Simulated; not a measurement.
# Se4Cu6K2, r2SCAN: a self-consistent calculation at fixed positions

Program: an electronic-structure code (development build), plane waves with its own PAW datasets. The cell is strained, with displaced atoms. It was generated, and needn't be a real material.

## Input

Lengths are in Å, energies in eV and positions fractional. Keys for the starting density, mixing and convergence are left out.

```yaml
crystal:
  lattice:
    - [0.002437, 4.228704, -0.004955]
    - [7.617297, -2.109741, 0.17113]
    - [3.037005, 0.011257, -7.276239]
  atoms:
    - { symbol: Se, position: [0.201013, 0.409502, 0.263103] }
    - { symbol: Se, position: [0.757066, 0.591478, 0.67787] }
    - { symbol: Se, position: [0.609615, 0.061024, 0.761291] }
    - { symbol: Se, position: [0.468905, 0.979735, 0.215683] }
    - { symbol: Cu, position: [0.066174, 0.069372, 0.615182] }
    - { symbol: Cu, position: [0.950693, 0.917998, 0.381893] }
    - { symbol: Cu, position: [0.371463, 0.596779, 0.438886] }
    - { symbol: Cu, position: [0.665587, 0.396743, 0.524554] }
    - { symbol: Cu, position: [0.396251, 0.831737, 0.596353] }
    - { symbol: Cu, position: [0.577465, 0.183432, 0.370976] }
    - { symbol: K, position: [0.1738, 0.297229, 0.945387] }
    - { symbol: K, position: [0.82858, 0.706298, 0.046529] }
kpoints:
  mp_grid: { grid: [5, 3, 3], shift: [0.5, 0.5, 0.5] }
magnetization:
  spin_polarized: false
scf:
  occupations: { method: fermi_dirac }
  lower_state_search: "off"
hamiltonian:
  pseudopotentials: { kind: paw }
  xc: r2scan
basis:
  ecutwfc: 500
```

## Result

- Free energy: -64789.6833 eV per cell, -5399.1403 eV per atom (its zero depends on the PAW datasets)
- Energy extrapolated to zero smearing: -64789.6825 eV per cell
- Valence electrons: 196
- k-points at the start of the run: 23
- Spin: not polarised

Electrons near each atom are the smooth valence density's integral over a sphere (radii in Å: Se 1.40, Cu 1.40, K 1.40). The spheres may overlap, only waves up to 11 Å⁻¹ are summed, and the values aren't ionic charges.

| Atom | Electrons |
|---|---|
| Se 1 | 15.12 |
| Se 2 | 15.18 |
| Se 3 | 15.18 |
| Se 4 | 15.17 |
| Cu 5 | 18.63 |
| Cu 6 | 18.56 |
| Cu 7 | 18.65 |
| Cu 8 | 18.79 |
| Cu 9 | 18.49 |
| Cu 10 | 18.64 |
| K 11 | 7.89 |
| K 12 | 7.88 |

Long-wave Fourier components of the smooth valence density, as its integral over the cell times exp(-iG·r), in electrons:

| h k l | d, Å | Re | Im |
|---|---|---|---|
| 0 0 1 | 7.342 | -77.2 | -7.84 |
| 0 1 0 | 7.096 | 18.1 | -3.65 |
| 0 1 1 | 6.400 | -9.13 | -0.12 |
| 0 1 -1 | 4.368 | 5.36 | -6.96 |
| 1 0 0 | 4.053 | -28.6 | 4.55 |
| 1 -1 0 | 4.052 | -1.10 | -2.35 |
| 0 1 2 | 3.890 | -6.26 | 5.06 |
| 0 2 1 | 3.780 | 5.91 | -1.85 |
| 1 0 1 | 3.720 | -0.20 | 1.25 |
| 1 -1 -1 | 3.711 | -11.1 | 6.05 |
| 0 0 2 | 3.671 | 0.96 | -3.36 |
| 0 2 0 | 3.548 | 29.9 | -1.53 |
| 1 -1 1 | 3.404 | 7.44 | 10.6 |
| 1 0 -1 | 3.398 | 33.7 | -7.38 |

This state isn't known to be the ground state.
